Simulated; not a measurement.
# Se2Li2Cr2, PBE: a self-consistent calculation at fixed positions

Program: an electronic-structure code (development build), plane waves with its own PAW datasets. The cell is a known structure type with other elements put in, at an estimated volume. It was generated, and needn't be a real material.

## Input

Lengths are in Å, energies in eV and positions fractional. Keys for the starting density, mixing and convergence are left out.

```yaml
crystal:
  lattice:
    - [3.990904, 0.0, 0.0]
    - [0.0, 3.990904, 0.0]
    - [0.0, 0.0, 6.62028]
  atoms:
    - { symbol: Se, position: [0.0, 0.5, 0.7783] }
    - { symbol: Se, position: [0.5, 0.0, 0.2217] }
    - { symbol: Li, position: [0.0, 0.5, 0.353] }
    - { symbol: Li, position: [0.5, 0.0, 0.647] }
    - { symbol: Cr, position: [0.0, 0.0, 0.0] }
    - { symbol: Cr, position: [0.5, 0.5, 0.0] }
kpoints:
  mp_grid: { grid: [5, 5, 3], shift: [0.0, 0.0, 0.5] }
magnetization:
  spin_polarized: false
scf:
  occupations: { method: fermi_dirac }
  lower_state_search: "off"
hamiltonian:
  pseudopotentials: { kind: paw }
  xc: pbe
basis:
  ecutwfc: 420
```

## Result

- Free energy: -18104.9208 eV per cell, -3017.4868 eV per atom (its zero depends on the PAW datasets)
- Energy extrapolated to zero smearing: -18104.8203 eV per cell
- Valence electrons: 66
- k-points at the start of the run: 12
- Spin: not polarised

Electrons near each atom are the smooth valence density's integral over a sphere (radii in Å: Se 1.40, Li 1.40, Cr 1.40). The spheres may overlap, only waves up to 11 Å⁻¹ are summed, and the values aren't ionic charges.

| Atom | Electrons |
|---|---|
| Se 1 | 15.22 |
| Se 2 | 15.22 |
| Li 3 | 2.49 |
| Li 4 | 2.49 |
| Cr 5 | 13.50 |
| Cr 6 | 13.50 |

Long-wave Fourier components of the smooth valence density, as its integral over the cell times exp(-iG·r), in electrons:

| h k l | d, Å | Re | Im |
|---|---|---|---|
| 0 0 1 | 6.620 | 27.7 | 0.00 |
| 0 1 1 | 3.418 | 0.00 | -20.0 |
| 0 1 -1 | 3.418 | 0.00 | 20.0 |
| 1 0 1 | 3.418 | 0.00 | 20.0 |
| 1 0 -1 | 3.418 | 0.00 | -20.0 |
| 0 0 2 | 3.310 | -2.79 | 0.00 |
| 1 1 0 | 2.822 | -6.44 | 0.00 |
| 1 -1 0 | 2.822 | -6.44 | 0.00 |
| 1 1 1 | 2.596 | 15.5 | 0.00 |
| 1 1 -1 | 2.596 | 15.5 | 0.00 |
| 1 -1 1 | 2.596 | 15.5 | 0.00 |
| 1 -1 -1 | 2.596 | 15.5 | 0.00 |
| 0 1 2 | 2.548 | 0.00 | -9.80 |
| 0 1 -2 | 2.548 | 0.00 | 9.80 |

This state isn't known to be the ground state.
